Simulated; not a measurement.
# Mn2Sb2S2, a composed functional: a self-consistent calculation at fixed positions

Program: an electronic-structure code (development build), plane waves with its own PAW datasets. The cell is a known structure type with other elements put in, at an estimated volume. It was generated, and needn't be a real material.

## Input

Lengths are in Å, energies in eV and positions fractional. Keys for the starting density, mixing and convergence are left out.

```yaml
crystal:
  lattice:
    - [0.0, 0.0, 4.90362641]
    - [3.5679723, 0.0, 0.0]
    - [1.78398565, 6.16455926, -2.4518137]
  atoms:
    - { symbol: Mn, position: [0.6232, 0.8768, 0.2464], spin: 4.5 }
    - { symbol: Mn, position: [0.3768, 0.1232, 0.7536], spin: 4.5 }
    - { symbol: Sb, position: [0.235, 0.5, 0.0], spin: 0.0 }
    - { symbol: Sb, position: [0.765, 0.5, 0.0], spin: 0.0 }
    - { symbol: S, position: [0.212, 0.788, 0.424], spin: 0.0 }
    - { symbol: S, position: [0.788, 0.212, 0.576], spin: 0.0 }
kpoints:
  mp_grid: { grid: [2, 3, 2], shift: [0, 0, 0] }
magnetization:
  spin_polarized: true
scf:
  occupations: { method: fermi_dirac }
hamiltonian:
  pseudopotentials: { kind: paw }
  xc:
    exchange: pbe
    correlation: pbe
    exx: { coeff: 0.158, omega: 0.133 }
basis:
  ecutwfc: 420
```

## Result

The hybrid ran on the mesh above. Its free energy and density were then corrected to a 4×5×3 mesh, by adding the change that a PBE run showed between the two meshes.

- Free energy: -22572.6828 eV per cell, -3762.1138 eV per atom (its zero depends on the PAW datasets)
- Valence electrons: 72
- k-points at the start of the run: 6
- Spin: collinear
- Total spin moment of the cell: about 7.3 μB

Electrons near each atom are the smooth valence density's integral over a sphere (radii in Å: Mn 1.40, Sb 1.40, S 1.32). The spheres may overlap, only waves up to 11 Å⁻¹ are summed, and the values aren't ionic charges. The spin moments are the program's own, from other spheres that don't overlap.

| Atom | Electrons | Spin moment, μB |
|---|---|---|
| Mn 1 | 14.27 | 3.90 |
| Mn 2 | 14.27 | 3.90 |
| Sb 3 | 13.64 | -0.06 |
| Sb 4 | 13.64 | -0.06 |
| S 5 | 5.19 | -0.17 |
| S 6 | 5.19 | -0.17 |

Long-wave Fourier components of the smooth valence density, as its integral over the cell times exp(-iG·r), in electrons:

| h k l | d, Å | Re | Im |
|---|---|---|---|
| 0 0 1 | 6.165 | 17.5 | 0.00 |
| 1 0 -1 | 4.556 | -13.7 | 0.00 |
| 1 0 0 | 4.556 | -13.7 | 0.00 |
| 0 1 0 | 3.427 | -2.22 | 0.00 |
| 0 1 1 | 3.427 | -2.23 | 0.00 |
| 1 0 1 | 3.150 | 12.4 | 0.00 |
| 1 0 -2 | 3.150 | 12.4 | 0.00 |
| 0 0 2 | 3.082 | 0.25 | 0.00 |
| 1 -1 -1 | 2.885 | -16.9 | 0.00 |
| 1 1 0 | 2.885 | -16.9 | 0.00 |
| 0 1 -1 | 2.694 | -32.0 | 0.00 |
| 0 1 2 | 2.694 | -32.0 | 0.00 |
| 1 1 -1 | 2.613 | -5.43 | 0.00 |
| 1 1 1 | 2.613 | -5.42 | 0.00 |

This state isn't known to be the ground state.
